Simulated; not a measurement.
# Mo2Te4, a composed functional: a self-consistent calculation at fixed positions

Program: an electronic-structure code (development build), plane waves with its own PAW datasets. The cell is strained, with displaced atoms. It was generated, and needn't be a real material.

## Input

Lengths are in Å, energies in eV and positions fractional. Keys for the starting density, mixing and convergence are left out.

```yaml
crystal:
  lattice:
    - [1.764195, 3.051993, -0.019612]
    - [-1.787131, 3.065235, 0.008702]
    - [-0.112355, -0.024996, 14.148817]
  atoms:
    - { symbol: Mo, position: [0.312454, 0.230609, 0.224918] }
    - { symbol: Mo, position: [0.619371, 0.616502, 0.758916] }
    - { symbol: Te, position: [0.286965, 0.270509, 0.633911] }
    - { symbol: Te, position: [0.628511, 0.663733, 0.13028] }
    - { symbol: Te, position: [0.321904, 0.41368, 0.873116] }
    - { symbol: Te, position: [0.532499, 0.756914, 0.363946] }
kpoints:
  mp_grid: { grid: [4, 4, 1], shift: [0, 0, 0] }
magnetization:
  spin_polarized: false
scf:
  occupations: { method: fermi_dirac }
hamiltonian:
  pseudopotentials: { kind: paw }
  xc:
    exchange: hjs_pbesol
    correlation: pbesol
    exx: { coeff: 0.257, omega: 0.262 }
basis:
  ecutwfc: 420
```

## Result

The hybrid ran on the mesh above. Its free energy and density were then corrected to a 6×6×2 mesh, by adding the change that a PBEsol run showed between the two meshes.

- Free energy: -37539.5803 eV per cell, -6256.5967 eV per atom (its zero depends on the PAW datasets)
- Valence electrons: 92
- k-points at the start of the run: 10
- Spin: not polarised

Electrons near each atom are the smooth valence density's integral over a sphere (radii in Å: Mo 1.40, Te 1.40). The spheres may overlap, only waves up to 11 Å⁻¹ are summed, and the values aren't ionic charges.

| Atom | Electrons |
|---|---|
| Mo 1 | 13.26 |
| Mo 2 | 13.02 |
| Te 3 | 14.22 |
| Te 4 | 14.70 |
| Te 5 | 14.48 |
| Te 6 | 14.18 |

Long-wave Fourier components of the smooth valence density, as its integral over the cell times exp(-iG·r), in electrons:

| h k l | d, Å | Re | Im |
|---|---|---|---|
| 0 0 1 | 14.147 | 3.81 | -0.23 |
| 0 0 2 | 7.074 | -29.0 | -2.50 |
| 0 0 3 | 4.716 | -4.87 | -0.01 |
| 0 0 4 | 3.537 | -25.7 | 3.66 |
| 0 1 0 | 3.081 | -19.0 | 0.71 |
| 1 0 0 | 3.061 | -31.2 | -11.0 |
| 1 1 0 | 3.058 | -21.6 | -11.4 |
| 0 1 1 | 3.018 | 2.03 | -9.02 |
| 0 1 -1 | 3.003 | -19.2 | 11.4 |
| 1 0 -1 | 3.002 | -7.59 | -1.68 |
| 1 1 -1 | 2.992 | 16.8 | -0.53 |
| 1 1 1 | 2.987 | -9.02 | 8.43 |
| 1 0 1 | 2.982 | 6.25 | 7.12 |
| 0 1 2 | 2.837 | -3.20 | -1.08 |

This state isn't known to be the ground state.
